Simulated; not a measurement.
# Ag5Eu2LaS6, r2SCAN +U: a self-consistent calculation at fixed positions

Program: an electronic-structure code (development build), plane waves with its own PAW datasets. The cell is a known structure type with other elements put in, at an estimated volume. It was generated, and needn't be a real material.

## Input

Lengths are in Å, energies in eV and positions fractional. Keys for the starting density, mixing and convergence are left out.

```yaml
crystal:
  lattice:
    - [0.0, 4.205248, 0.0]
    - [6.91544, -2.102624, 0.0]
    - [0.934949, 0.0, -11.110754]
  atoms:
    - { symbol: Ag, position: [0.01946, 0.03892, 0.7454] }
    - { symbol: Ag, position: [0.98054, 0.96108, 0.2546] }
    - { symbol: Ag, position: [0.0, 0.0, 0.0] }
    - { symbol: Eu, position: [0.25106, 0.50212, 0.29239] }
    - { symbol: Eu, position: [0.74894, 0.49788, 0.70761] }
    - { symbol: La, position: [0.5, 0.0, 0.5] }
    - { symbol: S, position: [0.157, 0.314, 0.8984] }
    - { symbol: S, position: [0.843, 0.686, 0.1016] }
    - { symbol: S, position: [0.1336, 0.2672, 0.5515] }
    - { symbol: S, position: [0.8664, 0.7328, 0.4485] }
    - { symbol: Ag, position: [0.3505, 0.701, 0.96514] }
    - { symbol: Ag, position: [0.6495, 0.299, 0.03486] }
    - { symbol: S, position: [0.4136, 0.8272, 0.7437] }
    - { symbol: S, position: [0.5864, 0.1728, 0.2563] }
kpoints:
  mp_grid: { grid: [5, 3, 2], shift: [0.0, 0.5, 0.0] }
magnetization:
  spin_polarized: false
scf:
  occupations: { method: methfessel_paxton, width: 0.0392 }
hamiltonian:
  pseudopotentials: { kind: paw }
  xc: r2scan
  hubbard:
    projectors: all-electron-ortho-atomic
    sites: [{ species: Eu, l: f, u_eff: 5.81 }]
basis:
  ecutwfc: 500
```

## Result

- Free energy: -67277.5057 eV per cell, -4805.5361 eV per atom (its zero depends on the PAW datasets)
- Energy extrapolated to zero smearing: -67277.5044 eV per cell
- Valence electrons: 176
- k-points at the start of the run: 16
- Spin: not polarised

Electrons near each atom are the smooth valence density's integral over a sphere (radii in Å: Ag 1.40, Eu 1.40, La 1.40, S 1.32). The spheres may overlap, only waves up to 11 Å⁻¹ are summed, and the values aren't ionic charges.

| Atom | Electrons |
|---|---|
| Ag 1 | 18.10 |
| Ag 2 | 18.10 |
| Ag 3 | 18.21 |
| Eu 4 | 14.57 |
| Eu 5 | 14.57 |
| La 6 | 8.20 |
| S 7 | 5.42 |
| S 8 | 5.42 |
| S 9 | 5.38 |
| S 10 | 5.38 |
| Ag 11 | 18.03 |
| Ag 12 | 18.03 |
| S 13 | 5.40 |
| S 14 | 5.40 |

Eigenvalues of the Hubbard occupation matrices (for one spin):

- Eu 4 4f: 0.00 0.00 0.00 0.31 1.00 1.00 1.00
- Eu 5 4f: 0.00 0.00 0.00 0.31 1.00 1.00 1.00

Long-wave Fourier components of the smooth valence density, as its integral over the cell times exp(-iG·r), in electrons:

| h k l | d, Å | Re | Im |
|---|---|---|---|
| 0 0 1 | 11.111 | 32.5 | 0.00 |
| 0 1 0 | 6.891 | 19.6 | 0.00 |
| 0 1 1 | 6.089 | 4.35 | 0.00 |
| 0 1 -1 | 5.648 | 1.79 | 0.00 |
| 0 0 2 | 5.555 | -1.42 | 0.00 |
| 0 1 2 | 4.514 | -10.9 | 0.00 |
| 0 1 -2 | 4.158 | 9.15 | 0.00 |
| 1 0 0 | 4.022 | 23.6 | 0.00 |
| 1 -1 0 | 4.022 | 23.7 | 0.00 |
| 1 0 1 | 3.812 | -2.86 | 0.00 |
| 1 -1 -1 | 3.812 | -2.86 | 0.00 |
| 1 0 -1 | 3.753 | 5.41 | 0.00 |
| 1 -1 1 | 3.753 | 5.41 | 0.00 |
| 0 0 3 | 3.704 | 44.7 | 0.00 |

This state isn't known to be the ground state.
